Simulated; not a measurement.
# O8Ag6As2, PBE: a self-consistent calculation at fixed positions

Program: an electronic-structure code (development build), plane waves with its own PAW datasets. The cell is strained, with displaced atoms. It was generated, and needn't be a real material.

## Input

Lengths are in Å, energies in eV and positions fractional. Keys for the starting density, mixing and convergence are left out.

```yaml
crystal:
  lattice:
    - [6.109098, -0.247741, -0.109486]
    - [-0.247741, 6.303965, 0.175105]
    - [-0.109486, 0.175105, 6.213927]
  atoms:
    - { symbol: O, position: [0.349546, 0.35896, 0.34326] }
    - { symbol: O, position: [0.845686, 0.162264, 0.169264] }
    - { symbol: O, position: [0.635373, 0.673687, 0.362406] }
    - { symbol: O, position: [0.134391, 0.85424, 0.133689] }
    - { symbol: O, position: [0.346022, 0.63888, 0.669024] }
    - { symbol: O, position: [0.881083, 0.839202, 0.837461] }
    - { symbol: O, position: [0.628895, 0.350028, 0.653064] }
    - { symbol: O, position: [0.172656, 0.133969, 0.859763] }
    - { symbol: Ag, position: [0.496167, 0.253218, 0.993669] }
    - { symbol: Ag, position: [0.758239, 0.005385, 0.481101] }
    - { symbol: Ag, position: [0.513514, 0.774685, 0.016679] }
    - { symbol: Ag, position: [0.273333, 0.016567, 0.5024] }
    - { symbol: Ag, position: [0.994459, 0.528853, 0.264702] }
    - { symbol: Ag, position: [0.991725, 0.497037, 0.730762] }
    - { symbol: As, position: [0.989589, 0.988486, 0.986775] }
    - { symbol: As, position: [0.512825, 0.497925, 0.509924] }
kpoints:
  mp_grid: { grid: [3, 3, 3], shift: [0.5, 0.5, 0.0] }
magnetization:
  spin_polarized: false
scf:
  occupations: { method: fermi_dirac }
  lower_state_search: "off"
hamiltonian:
  pseudopotentials: { kind: paw }
  xc: pbe
basis:
  ecutwfc: 420
```

## Result

- Free energy: -59778.5587 eV per cell, -3736.1599 eV per atom (its zero depends on the PAW datasets)
- Energy extrapolated to zero smearing: -59778.5467 eV per cell
- Valence electrons: 192
- k-points at the start of the run: 14
- Spin: not polarised

Electrons near each atom are the smooth valence density's integral over a sphere (radii in Å: O 0.95, Ag 1.40, As 1.40). The spheres may overlap, only waves up to 11 Å⁻¹ are summed, and the values aren't ionic charges.

| Atom | Electrons |
|---|---|
| O 1 | 5.78 |
| O 2 | 5.57 |
| O 3 | 5.92 |
| O 4 | 5.99 |
| O 5 | 5.66 |
| O 6 | 6.09 |
| O 7 | 6.11 |
| O 8 | 5.87 |
| Ag 9 | 17.90 |
| Ag 10 | 17.91 |
| Ag 11 | 17.82 |
| Ag 12 | 17.81 |
| Ag 13 | 17.85 |
| Ag 14 | 17.85 |
| As 15 | 18.59 |
| As 16 | 18.43 |

Long-wave Fourier components of the smooth valence density, as the integral over the cell of the density times exp(-iG·r), in electrons:

| h k l | d, Å | Re | Im |
|---|---|---|---|
| 0 1 0 | 6.282 | 2.50 | 1.61 |
| 0 0 1 | 6.204 | -3.34 | -0.45 |
| 1 0 0 | 6.092 | -1.95 | 2.83 |
| 1 -1 0 | 4.555 | 7.59 | -6.68 |
| 0 1 1 | 4.538 | 16.2 | 0.39 |
| 1 0 -1 | 4.419 | 2.58 | -2.00 |
| 0 1 -1 | 4.300 | 8.60 | 5.14 |
| 1 0 1 | 4.279 | 9.20 | -0.68 |
| 1 1 0 | 4.212 | 1.57 | 4.54 |
| 1 -1 -1 | 3.788 | -2.45 | -3.78 |
| 1 -1 1 | 3.566 | 6.95 | 0.26 |
| 1 1 1 | 3.507 | 4.44 | 4.01 |
| 1 1 -1 | 3.462 | 0.72 | -0.53 |
| 0 2 0 | 3.141 | 34.1 | -0.90 |

This state isn't known to be the ground state.
